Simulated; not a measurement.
# Te2I2Bi2Lu2H4, r2SCAN: a self-consistent calculation at fixed positions

Program: an electronic-structure code (development build), plane waves with its own PAW datasets. The cell is a stack of two films. It was generated, and needn't be a real material.

## Input

Lengths are in Å, energies in eV and positions fractional. Keys for the starting density, mixing and convergence are left out.

```yaml
crystal:
  lattice:
    - [4.080399, -0.07058, -0.009002]
    - [1.979076, 3.506083, -0.032628]
    - [-0.049623, -0.179032, 22.356287]
  atoms:
    - { symbol: Te, position: [0.671744, 0.101136, 0.321154] }
    - { symbol: Te, position: [0.657574, 0.110602, 0.702788] }
    - { symbol: I, position: [0.991331, 0.431475, 0.05777] }
    - { symbol: I, position: [0.993733, 0.441805, 0.43709] }
    - { symbol: Bi, position: [0.326405, 0.785867, 0.16366] }
    - { symbol: Bi, position: [0.321228, 0.770169, 0.545994] }
    - { symbol: Lu, position: [0.845562, 0.12404, 0.861627] }
    - { symbol: Lu, position: [0.177906, 0.469473, 0.968404] }
    - { symbol: H, position: [0.841203, 0.132791, 0.779797] }
    - { symbol: H, position: [0.155347, 0.470662, 0.891862] }
    - { symbol: H, position: [0.489609, 0.798591, 0.836426] }
    - { symbol: H, position: [0.839998, 0.125751, 0.94428] }
kpoints:
  mp_grid: { grid: [5, 5, 1], shift: [0.5, 0.5, 0.0] }
magnetization:
  spin_polarized: false
scf:
  occupations: { method: fermi_dirac }
  lower_state_search: "off"
hamiltonian:
  pseudopotentials: { kind: paw }
  xc: r2scan
basis:
  ecutwfc: 500
```

## Result

- Free energy: -83412.6477 eV per cell, -6951.0540 eV per atom (its zero depends on the PAW datasets)
- Energy extrapolated to zero smearing: -83412.5313 eV per cell
- Valence electrons: 150
- k-points at the start of the run: 13
- Spin: not polarised

Electrons near each atom are the smooth valence density's integral over a sphere (radii in Å: Te 1.40, I 1.40, Bi 1.40, Lu 1.40, H 0.66). The spheres may overlap, only waves up to 11 Å⁻¹ are summed, and the values aren't ionic charges.

| Atom | Electrons |
|---|---|
| Te 1 | 13.81 |
| Te 2 | 13.88 |
| I 3 | 15.57 |
| I 4 | 14.97 |
| Bi 5 | 12.61 |
| Bi 6 | 12.56 |
| Lu 7 | 22.86 |
| Lu 8 | 23.53 |
| H 9 | 0.70 |
| H 10 | 0.76 |
| H 11 | 0.62 |
| H 12 | 0.71 |

Long-wave Fourier components of the smooth valence density, as its integral over the cell times exp(-iG·r), in electrons:

| h k l | d, Å | Re | Im |
|---|---|---|---|
| 0 0 1 | 22.354 | 24.8 | 6.57 |
| 0 0 2 | 11.177 | 24.3 | 19.8 |
| 0 0 3 | 7.451 | 2.83 | 1.31 |
| 0 0 4 | 5.588 | -3.97 | 6.95 |
| 0 0 5 | 4.471 | -12.9 | 2.96 |
| 0 0 6 | 3.726 | 20.7 | -14.1 |
| 1 0 0 | 3.588 | 23.3 | 2.09 |
| 1 0 1 | 3.545 | 7.83 | -6.38 |
| 1 0 -1 | 3.541 | 34.0 | -11.9 |
| 0 1 0 | 3.539 | -5.90 | -21.1 |
| 0 1 -1 | 3.505 | -28.6 | -25.6 |
| 0 1 1 | 3.487 | -1.94 | 1.00 |
| 1 1 0 | 3.482 | 4.29 | 18.7 |
| 1 1 -1 | 3.447 | 9.56 | -5.48 |

This state isn't known to be the ground state.
